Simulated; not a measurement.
# NdPb3, r2SCAN: a self-consistent calculation at fixed positions

Program: an electronic-structure code (development build), plane waves with its own PAW datasets. The cell is strained, with displaced atoms. It was generated, and needn't be a real material.

## Input

Lengths are in Å, energies in eV and positions fractional. Keys for the starting density, mixing and convergence are left out.

```yaml
crystal:
  lattice:
    - [4.881286, -0.082608, 0.080332]
    - [-0.082608, 4.931002, 0.034937]
    - [0.080332, 0.034937, 4.954211]
  atoms:
    - { symbol: Nd, position: [0.986703, 0.995528, 0.991518] }
    - { symbol: Pb, position: [0.000212, 0.484707, 0.493897] }
    - { symbol: Pb, position: [0.495175, 0.010083, 0.492638] }
    - { symbol: Pb, position: [0.513637, 0.486021, 0.006454] }
kpoints:
  mp_grid: { grid: [4, 4, 4], shift: [0.5, 0.5, 0.0] }
magnetization:
  spin_polarized: false
scf:
  occupations: { method: fermi_dirac }
  lower_state_search: standard
hamiltonian:
  pseudopotentials: { kind: paw }
  xc: r2scan
basis:
  ecutwfc: 500
```

## Result

- Free energy: -43107.0387 eV per cell, -10776.7597 eV per atom (its zero depends on the PAW datasets)
- Energy extrapolated to zero smearing: -43106.8677 eV per cell
- Valence electrons: 56
- k-points at the start of the run: 32
- Spin: not polarised

Electrons near each atom are the smooth valence density's integral over a sphere (radii in Å: Nd 1.40, Pb 1.40). The spheres may overlap, only waves up to 11 Å⁻¹ are summed, and the values aren't ionic charges.

| Atom | Electrons |
|---|---|
| Nd 1 | 11.50 |
| Pb 2 | 12.05 |
| Pb 3 | 12.05 |
| Pb 4 | 12.06 |

Long-wave Fourier components of the smooth valence density, as the integral over the cell of the density times exp(-iG·r), in electrons:

| h k l | d, Å | Re | Im |
|---|---|---|---|
| 0 0 1 | 4.952 | -0.67 | -0.81 |
| 0 1 0 | 4.928 | -0.62 | -2.39 |
| 1 0 0 | 4.877 | -0.68 | 1.43 |
| 1 0 1 | 3.534 | -0.99 | 2.52 |
| 1 -1 0 | 3.527 | -1.02 | -1.01 |
| 0 1 1 | 3.520 | -1.07 | 1.52 |
| 0 1 -1 | 3.467 | -0.91 | 0.13 |
| 1 0 -1 | 3.419 | -1.03 | 0.83 |
| 1 1 0 | 3.409 | -1.03 | 0.33 |
| 1 -1 1 | 2.891 | 27.5 | -0.26 |
| 1 -1 -1 | 2.855 | 27.2 | -1.54 |
| 1 1 1 | 2.853 | 27.2 | 1.77 |
| 1 1 -1 | 2.765 | 26.3 | 0.48 |
| 0 0 2 | 2.476 | 22.6 | 1.03 |

This state isn't known to be the ground state. Spin polarisation was switched off, and a magnetic state may lie much lower.
